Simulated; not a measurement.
# RbCd2Au, a composed functional: a self-consistent calculation at fixed positions

Program: an electronic-structure code (development build), plane waves with its own PAW datasets. The cell is a known structure type with other elements put in, then strained and with its atoms displaced. It was generated, and needn't be a real material.

## Input

Lengths are in Å, energies in eV and positions fractional. Keys for the starting density, mixing and convergence are left out.

```yaml
crystal:
  lattice:
    - [-0.006282, 3.454258, 3.650294]
    - [3.592435, -0.032088, 3.676099]
    - [3.580282, 3.46791, -0.019934]
  atoms:
    - { symbol: Rb, position: [0.035889, 0.973008, 0.987291] }
    - { symbol: Cd, position: [0.290994, 0.243511, 0.2405] }
    - { symbol: Cd, position: [0.723004, 0.713495, 0.743639] }
    - { symbol: Au, position: [0.496022, 0.49557, 0.546156] }
kpoints:
  mp_grid: { grid: [5, 4, 4], shift: [0.5, 0.0, 0.0] }
magnetization:
  spin_polarized: false
scf:
  occupations: { method: cold, width: 0.0285 }
  lower_state_search: "off"
hamiltonian:
  pseudopotentials: { kind: paw }
  xc: { exchange: { slater: 0.46, b88: 0.54 }, correlation: vwn5 }
basis:
  ecutwfc: 420
```

## Result

- Free energy: -32807.4743 eV per cell, -8201.8686 eV per atom (its zero depends on the PAW datasets)
- Energy extrapolated to zero smearing: -32807.4741 eV per cell
- Valence electrons: 68
- k-points at the start of the run: 42
- Spin: not polarised

Electrons near each atom are the smooth valence density's integral over a sphere (radii in Å: Rb 1.40, Cd 1.40, Au 1.40). The spheres may overlap, only waves up to 11 Å⁻¹ are summed, and the values aren't ionic charges.

| Atom | Electrons |
|---|---|
| Rb 1 | 7.65 |
| Cd 2 | 18.79 |
| Cd 3 | 18.84 |
| Au 4 | 17.85 |

Long-wave Fourier components of the smooth valence density, as its integral over the cell times exp(-iG·r), in electrons:

| h k l | d, Å | Re | Im |
|---|---|---|---|
| 0 1 0 | 4.158 | -12.0 | 0.16 |
| 0 0 1 | 4.139 | -7.99 | 4.68 |
| 1 0 0 | 4.118 | -15.8 | -1.35 |
| 1 1 1 | 4.108 | 0.79 | 4.90 |
| 1 1 0 | 3.673 | -9.91 | -2.19 |
| 0 1 1 | 3.590 | -11.4 | -7.74 |
| 1 0 1 | 3.477 | -11.2 | -4.33 |
| 1 2 1 | 2.569 | 34.3 | 4.55 |
| 1 0 -1 | 2.565 | 35.8 | -0.06 |
| 0 1 -1 | 2.541 | 36.1 | 5.40 |
| 2 1 1 | 2.509 | 32.9 | -0.73 |
| 1 -1 0 | 2.504 | 35.5 | -5.38 |
| 1 1 2 | 2.491 | 33.4 | -0.33 |
| 1 2 0 | 2.209 | 2.15 | 1.44 |

This state isn't known to be the ground state.
